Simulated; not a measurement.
# Cr2Sb4, a composed functional: a self-consistent calculation at fixed positions

Program: an electronic-structure code (development build), plane waves with its own PAW datasets. The cell is strained, with displaced atoms. It was generated, and needn't be a real material.

## Input

Lengths are in Å, energies in eV and positions fractional. Keys for the starting density, mixing and convergence are left out.

```yaml
crystal:
  lattice:
    - [5.959091, 0.041879, 0.034255]
    - [0.047759, 6.982272, 0.174412]
    - [0.018593, 0.083009, 3.177917]
  atoms:
    - { symbol: Cr, position: [0.025689, 0.0087, 0.989824], spin: 3.0 }
    - { symbol: Cr, position: [0.510527, 0.507738, 0.425613], spin: 3.0 }
    - { symbol: Sb, position: [0.199314, 0.372145, 0.954952], spin: 0.0 }
    - { symbol: Sb, position: [0.828318, 0.594056, 0.069733], spin: 0.0 }
    - { symbol: Sb, position: [0.659459, 0.133958, 0.477944], spin: 0.0 }
    - { symbol: Sb, position: [0.335177, 0.858166, 0.497601], spin: 0.0 }
kpoints:
  mp_grid: { grid: [3, 3, 6], shift: [0.0, 0.0, 0.5] }
magnetization:
  spin_polarized: true
scf:
  occupations: { method: methfessel_paxton, width: 0.2196 }
hamiltonian:
  pseudopotentials: { kind: paw }
  xc: { exchange: { rpbe: 0.38, b88: 0.62 }, correlation: pbe }
basis:
  ecutwfc: 420
```

## Result

- Free energy: -32767.2909 eV per cell, -5461.2152 eV per atom (its zero depends on the PAW datasets)
- Energy extrapolated to zero smearing: -32767.2910 eV per cell
- Valence electrons: 88
- k-points at the start of the run: 27
- Spin: collinear
- Total spin moment of the cell: about 4.8 μB

Electrons near each atom are the smooth valence density's integral over a sphere (radii in Å: Cr 1.40, Sb 1.40). The spheres may overlap, only waves up to 11 Å⁻¹ are summed, and the values aren't ionic charges. The spin moments are the program's own, from other spheres that don't overlap.

| Atom | Electrons | Spin moment, μB |
|---|---|---|
| Cr 1 | 13.18 | 3.09 |
| Cr 2 | 13.68 | 1.44 |
| Sb 3 | 13.27 | -0.06 |
| Sb 4 | 13.34 | -0.04 |
| Sb 5 | 13.18 | -0.06 |
| Sb 6 | 13.27 | -0.05 |

Long-wave Fourier components of the smooth valence density, as the integral over the cell of the density times exp(-iG·r), in electrons:

| h k l | d, Å | Re | Im |
|---|---|---|---|
| 0 1 0 | 6.975 | -3.12 | -1.81 |
| 1 0 0 | 5.958 | -3.56 | -2.28 |
| 1 1 0 | 4.561 | 9.33 | -3.92 |
| 1 -1 0 | 4.501 | 6.78 | -2.53 |
| 0 2 0 | 3.487 | 20.7 | -1.54 |
| 0 0 1 | 3.175 | -0.17 | -6.60 |
| 1 2 0 | 3.028 | 33.5 | 2.26 |
| 1 -2 0 | 2.992 | -27.6 | 4.03 |
| 2 0 0 | 2.979 | -1.86 | -2.44 |
| 0 1 1 | 2.947 | -2.90 | 2.42 |
| 0 1 -1 | 2.836 | -9.00 | -7.96 |
| 1 0 1 | 2.815 | 38.5 | 1.66 |
| 1 0 -1 | 2.789 | 25.0 | -7.07 |
| 2 1 0 | 2.753 | -15.4 | -2.67 |

This state isn't known to be the ground state.
